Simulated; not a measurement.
# O4Li2Cd2Ge2, PBE: a self-consistent calculation at fixed positions

Program: an electronic-structure code (development build), plane waves with its own PAW datasets. The cell is a known structure type with other elements put in, then strained and with its atoms displaced. It was generated, and needn't be a real material.

## Input

Lengths are in Å, energies in eV and positions fractional. Keys for the starting density, mixing and convergence are left out.

```yaml
crystal:
  lattice:
    - [6.960893, 0.12, -0.038006]
    - [0.065469, 3.79056, -0.028511]
    - [-1.14074, -0.060043, 5.327348]
  atoms:
    - { symbol: O, position: [0.860682, 0.254281, 0.51119] }
    - { symbol: O, position: [0.130458, 0.746478, 0.484548] }
    - { symbol: O, position: [0.406298, 0.234241, 0.564493] }
    - { symbol: O, position: [0.603657, 0.750274, 0.442585] }
    - { symbol: Li, position: [0.814643, 0.757304, 0.03696] }
    - { symbol: Li, position: [0.190417, 0.253533, 0.972134] }
    - { symbol: Cd, position: [0.917118, 0.741838, 0.670094] }
    - { symbol: Cd, position: [0.087276, 0.259572, 0.342248] }
    - { symbol: Ge, position: [0.602036, 0.260781, 0.304962] }
    - { symbol: Ge, position: [0.398726, 0.752006, 0.693118] }
kpoints:
  mp_grid: { grid: [3, 5, 4], shift: [0.5, 0.0, 0.5] }
magnetization:
  spin_polarized: false
scf:
  occupations: { method: fermi_dirac }
  lower_state_search: "off"
hamiltonian:
  pseudopotentials: { kind: paw }
  xc: pbe
basis:
  ecutwfc: 420
```

## Result

- Free energy: -27773.1124 eV per cell, -2777.3112 eV per atom (its zero depends on the PAW datasets)
- Energy extrapolated to zero smearing: -27773.1082 eV per cell
- Valence electrons: 98
- k-points at the start of the run: 30
- Spin: not polarised

Electrons near each atom are the smooth valence density's integral over a sphere (radii in Å: O 0.95, Li 1.40, Cd 1.40, Ge 1.40). The spheres may overlap, only waves up to 11 Å⁻¹ are summed, and the values aren't ionic charges.

| Atom | Electrons |
|---|---|
| O 1 | 5.82 |
| O 2 | 5.84 |
| O 3 | 5.69 |
| O 4 | 5.70 |
| Li 5 | 2.73 |
| Li 6 | 2.71 |
| Cd 7 | 19.30 |
| Cd 8 | 19.33 |
| Ge 9 | 13.24 |
| Ge 10 | 13.16 |

Long-wave Fourier components of the smooth valence density, as its integral over the cell times exp(-iG·r), in electrons:

| h k l | d, Å | Re | Im |
|---|---|---|---|
| 1 0 0 | 6.796 | 11.2 | 0.09 |
| 0 0 1 | 5.321 | -42.4 | 0.60 |
| 1 0 -1 | 4.708 | -6.49 | -0.11 |
| 1 0 1 | 3.812 | -4.30 | 0.56 |
| 0 1 0 | 3.788 | -1.97 | 0.06 |
| 2 0 0 | 3.398 | 19.4 | -0.58 |
| 1 1 0 | 3.353 | -5.81 | 0.03 |
| 1 -1 0 | 3.267 | 2.80 | -1.13 |
| 2 0 -1 | 3.191 | 29.7 | 0.07 |
| 0 1 -1 | 3.108 | 38.0 | -0.24 |
| 0 1 1 | 3.065 | -36.1 | 1.62 |
| 1 1 -1 | 3.002 | 5.99 | 1.73 |
| 1 -1 -1 | 2.903 | -4.71 | 0.49 |
| 1 1 1 | 2.696 | -7.11 | 0.30 |

This state isn't known to be the ground state.
